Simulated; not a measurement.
# Er2Ni6B4, PBE: a self-consistent calculation at fixed positions

Program: an electronic-structure code (development build), plane waves with its own PAW datasets. The cell is a known structure type with other elements put in, at an estimated volume. It was generated, and needn't be a real material.

## Input

Lengths are in Å, energies in eV and positions fractional. Keys for the starting density, mixing and convergence are left out.

```yaml
crystal:
  lattice:
    - [2.59188819, 4.44323207, -2.97522622]
    - [2.57371167, -4.44323207, 0.0]
    - [2.55553514, 4.44323207, 2.97522622]
  atoms:
    - { symbol: Er, position: [0.0, 0.0, 0.0], spin: 3.0 }
    - { symbol: Er, position: [0.5, 0.0, 0.5], spin: 3.0 }
    - { symbol: Ni, position: [0.0, 0.5, 0.5], spin: 2.0 }
    - { symbol: Ni, position: [0.5, 0.5, 0.0], spin: 2.0 }
    - { symbol: Ni, position: [0.0, 0.0, 0.5], spin: 2.0 }
    - { symbol: Ni, position: [0.5, 0.0, 0.0], spin: 2.0 }
    - { symbol: Ni, position: [0.25, 0.5, 0.75], spin: 2.0 }
    - { symbol: Ni, position: [0.75, 0.5, 0.25], spin: 2.0 }
    - { symbol: B, position: [0.168, 0.664, 0.168] }
    - { symbol: B, position: [0.668, 0.664, 0.668] }
    - { symbol: B, position: [0.332, 0.336, 0.332] }
    - { symbol: B, position: [0.832, 0.336, 0.832] }
kpoints:
  mp_grid: { grid: [4, 4, 4], shift: [0.0, 0.5, 0.5] }
magnetization:
  spin_polarized: true
scf:
  occupations: { method: fermi_dirac, width: 0.0228 }
hamiltonian:
  pseudopotentials: { kind: paw }
  xc: pbe
basis:
  ecutwfc: 420
```

## Result

- Free energy: -59841.2494 eV per cell, -4986.7708 eV per atom (its zero depends on the PAW datasets)
- Energy extrapolated to zero smearing: -59841.2354 eV per cell
- Valence electrons: 164
- k-points at the start of the run: 32
- Spin: collinear
- Total spin moment of the cell: about 5.1 μB

Electrons near each atom are the smooth valence density's integral over a sphere (radii in Å: Er 1.40, Ni 1.38, B 1.15). The spheres may overlap, only waves up to 11 Å⁻¹ are summed, and the values aren't ionic charges. The spin moments are the program's own, from other spheres that don't overlap.

| Atom | Electrons | Spin moment, μB |
|---|---|---|
| Er 1 | 20.00 | 2.60 |
| Er 2 | 20.00 | 2.60 |
| Ni 3 | 18.23 | -0.03 |
| Ni 4 | 18.23 | -0.03 |
| Ni 5 | 18.16 | -0.03 |
| Ni 6 | 18.16 | -0.03 |
| Ni 7 | 18.16 | 0.01 |
| Ni 8 | 18.16 | 0.01 |
| B 9 | 2.87 | 0.00 |
| B 10 | 2.87 | 0.00 |
| B 11 | 2.87 | 0.00 |
| B 12 | 2.87 | 0.00 |

Long-wave Fourier components of the smooth valence density, as its integral over the cell times exp(-iG·r), in electrons:

| h k l | d, Å | Re | Im |
|---|---|---|---|
| 0 1 0 | 4.454 | -0.32 | 0.00 |
| 1 0 1 | 4.454 | -0.32 | 0.00 |
| 1 -1 1 | 4.443 | 0.04 | 0.00 |
| 1 0 -1 | 2.975 | -47.0 | 0.00 |
| 1 1 1 | 2.574 | 4.71 | 0.00 |
| 1 -2 1 | 2.567 | 4.69 | 0.00 |
| 2 -1 2 | 2.567 | 4.67 | 0.00 |
| 1 1 -1 | 2.480 | 47.7 | 0.00 |
| 2 0 0 | 2.480 | 47.7 | 0.00 |
| 0 1 -2 | 2.472 | 47.7 | 0.00 |
| 2 -1 0 | 2.472 | 47.7 | 0.00 |
| 1 -1 -1 | 2.468 | 47.5 | 0.00 |
| 0 0 2 | 2.468 | 47.5 | 0.00 |
| 0 2 0 | 2.227 | 89.5 | 0.00 |

This state isn't known to be the ground state. An open f shell has many self-consistent states, and a run often ends in a higher one.
